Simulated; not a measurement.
# S6Ba2Ag2Er2, PBE: a self-consistent calculation at fixed positions

Program: an electronic-structure code (development build), plane waves with its own PAW datasets. The cell is strained, with displaced atoms. It was generated, and needn't be a real material.

## Input

Lengths are in Å, energies in eV and positions fractional. Keys for the starting density, mixing and convergence are left out.

```yaml
crystal:
  lattice:
    - [-0.014862, 3.956378, -0.024613]
    - [8.458555, -2.01029, 0.099173]
    - [1.815217, 0.04358, -8.275311]
  atoms:
    - { symbol: S, position: [0.500283, 0.983296, 0.515173] }
    - { symbol: S, position: [0.635781, 0.373333, 0.701978] }
    - { symbol: S, position: [0.331224, 0.652985, 0.291419] }
    - { symbol: S, position: [0.008079, 0.987994, 0.008305] }
    - { symbol: S, position: [0.278432, 0.64093, 0.852079] }
    - { symbol: S, position: [0.707632, 0.367226, 0.13362] }
    - { symbol: Ba, position: [0.132314, 0.264353, 0.437379] }
    - { symbol: Ba, position: [0.844424, 0.742194, 0.564757] }
    - { symbol: Ag, position: [0.593956, 0.03141, 0.778217] }
    - { symbol: Ag, position: [0.445197, 0.985876, 0.206411] }
    - { symbol: Er, position: [0.150157, 0.335253, 0.912639] }
    - { symbol: Er, position: [0.834493, 0.665685, 0.079529] }
kpoints:
  mp_grid: { grid: [5, 2, 2], shift: [0.5, 0.0, 0.0] }
magnetization:
  spin_polarized: false
scf:
  occupations: { method: fermi_dirac }
  lower_state_search: "off"
hamiltonian:
  pseudopotentials: { kind: paw }
  xc: pbe
basis:
  ecutwfc: 420
```

## Result

- Free energy: -56681.4149 eV per cell, -4723.4512 eV per atom (its zero depends on the PAW datasets)
- Energy extrapolated to zero smearing: -56680.8364 eV per cell
- Valence electrons: 138
- k-points at the start of the run: 12
- Spin: not polarised

Electrons near each atom are the smooth valence density's integral over a sphere (radii in Å: S 1.32, Ba 1.40, Ag 1.40, Er 1.40). The spheres may overlap, only waves up to 11 Å⁻¹ are summed, and the values aren't ionic charges.

| Atom | Electrons |
|---|---|
| S 1 | 5.54 |
| S 2 | 5.40 |
| S 3 | 5.38 |
| S 4 | 5.38 |
| S 5 | 5.43 |
| S 6 | 5.44 |
| Ba 7 | 7.39 |
| Ba 8 | 7.47 |
| Ag 9 | 18.03 |
| Ag 10 | 18.00 |
| Er 11 | 20.09 |
| Er 12 | 20.11 |

Long-wave Fourier components of the smooth valence density, as the integral over the cell of the density times exp(-iG·r), in electrons:

| h k l | d, Å | Re | Im |
|---|---|---|---|
| 0 0 1 | 8.293 | 31.8 | 1.87 |
| 0 1 0 | 8.273 | 10.1 | -0.03 |
| 0 1 1 | 6.566 | 6.19 | -0.69 |
| 0 1 -1 | 5.337 | -27.5 | 0.58 |
| 0 0 2 | 4.146 | -2.87 | -3.55 |
| 0 2 0 | 4.137 | 6.71 | -0.89 |
| 0 1 2 | 4.053 | 3.13 | -1.29 |
| 0 2 1 | 4.046 | -6.02 | -1.01 |
| 1 -1 0 | 3.856 | -12.1 | 2.59 |
| 1 0 0 | 3.839 | -7.60 | 3.84 |
| 1 0 1 | 3.565 | 9.51 | 2.03 |
| 1 -1 -1 | 3.546 | 23.5 | -1.69 |
| 1 -1 1 | 3.450 | -13.7 | -0.79 |
| 0 1 -2 | 3.436 | -45.6 | 5.82 |

This state isn't known to be the ground state. Spin polarisation was switched off, and a magnetic state may lie much lower.
